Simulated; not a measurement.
# Lu2O6B2, PBE: a self-consistent calculation at fixed positions

Program: an electronic-structure code (development build), plane waves with its own PAW datasets. The cell matches entry 2300379 of the Crystallography Open Database, at 1.022 times its volume per atom.

## Input

Lengths are in Å, energies in eV and positions fractional. Keys for the starting density, mixing and convergence are left out.

```yaml
crystal:
  lattice:
    - [2.475706, 4.288043, 0.0]
    - [-2.475706, 4.288043, 0.0]
    - [-2.475706, 1.429344, 5.443702]
  atoms:
    - { symbol: Lu, position: [0.0, 0.0, 0.0] }
    - { symbol: Lu, position: [0.5, 0.0, 0.5] }
    - { symbol: O, position: [0.9713, 0.7787, 0.75] }
    - { symbol: O, position: [0.25, 0.2213, 0.75] }
    - { symbol: O, position: [0.5287, 0.5, 0.75] }
    - { symbol: O, position: [0.0287, 0.2213, 0.25] }
    - { symbol: O, position: [0.75, 0.7787, 0.25] }
    - { symbol: O, position: [0.4713, 0.5, 0.25] }
    - { symbol: B, position: [0.25, 0.5, 0.75] }
    - { symbol: B, position: [0.75, 0.5, 0.25] }
kpoints:
  mp_grid: { grid: [4, 5, 4], shift: [0.5, 0.5, 0.5] }
magnetization:
  spin_polarized: false
scf:
  occupations: { method: fermi_dirac }
  lower_state_search: "off"
hamiltonian:
  pseudopotentials: { kind: paw }
  xc: pbe
basis:
  ecutwfc: 420
```

## Result

- Free energy: -33197.0046 eV per cell, -3319.7005 eV per atom (its zero depends on the PAW datasets)
- Energy extrapolated to zero smearing: -33197.0046 eV per cell
- Valence electrons: 92
- k-points at the start of the run: 40
- Spin: not polarised

Electrons near each atom are the smooth valence density's integral over a sphere (radii in Å: Lu 1.40, O 0.95, B 1.15). The spheres may overlap, only waves up to 11 Å⁻¹ are summed, and the values aren't ionic charges.

| Atom | Electrons |
|---|---|
| Lu 1 | 22.95 |
| Lu 2 | 22.95 |
| O 3 | 5.91 |
| O 4 | 5.91 |
| O 5 | 5.91 |
| O 6 | 5.91 |
| O 7 | 5.91 |
| O 8 | 5.91 |
| B 9 | 5.30 |
| B 10 | 5.30 |

Long-wave Fourier components of the smooth valence density, as its integral over the cell times exp(-iG·r), in electrons:

| h k l | d, Å | Re | Im |
|---|---|---|---|
| 1 1 1 | 3.796 | 28.8 | 0.00 |
| 0 1 0 | 3.796 | 28.8 | 0.00 |
| 1 0 -1 | 3.796 | 28.8 | 0.00 |
| 0 1 2 | 2.957 | 42.1 | 0.00 |
| 1 0 1 | 2.957 | 42.1 | 0.00 |
| 1 1 -1 | 2.957 | 42.1 | 0.00 |
| 0 0 2 | 2.722 | 4.80 | 0.00 |
| 1 2 1 | 2.476 | 21.8 | 0.00 |
| 1 -1 -1 | 2.476 | 21.8 | 0.00 |
| 2 1 0 | 2.476 | 21.8 | 0.00 |
| 2 1 -1 | 2.254 | 16.6 | 0.00 |
| 1 2 0 | 2.254 | -16.6 | 0.00 |
| 1 2 2 | 2.254 | 16.6 | 0.00 |
| 1 -1 0 | 2.254 | 16.6 | 0.00 |

This state isn't known to be the ground state.
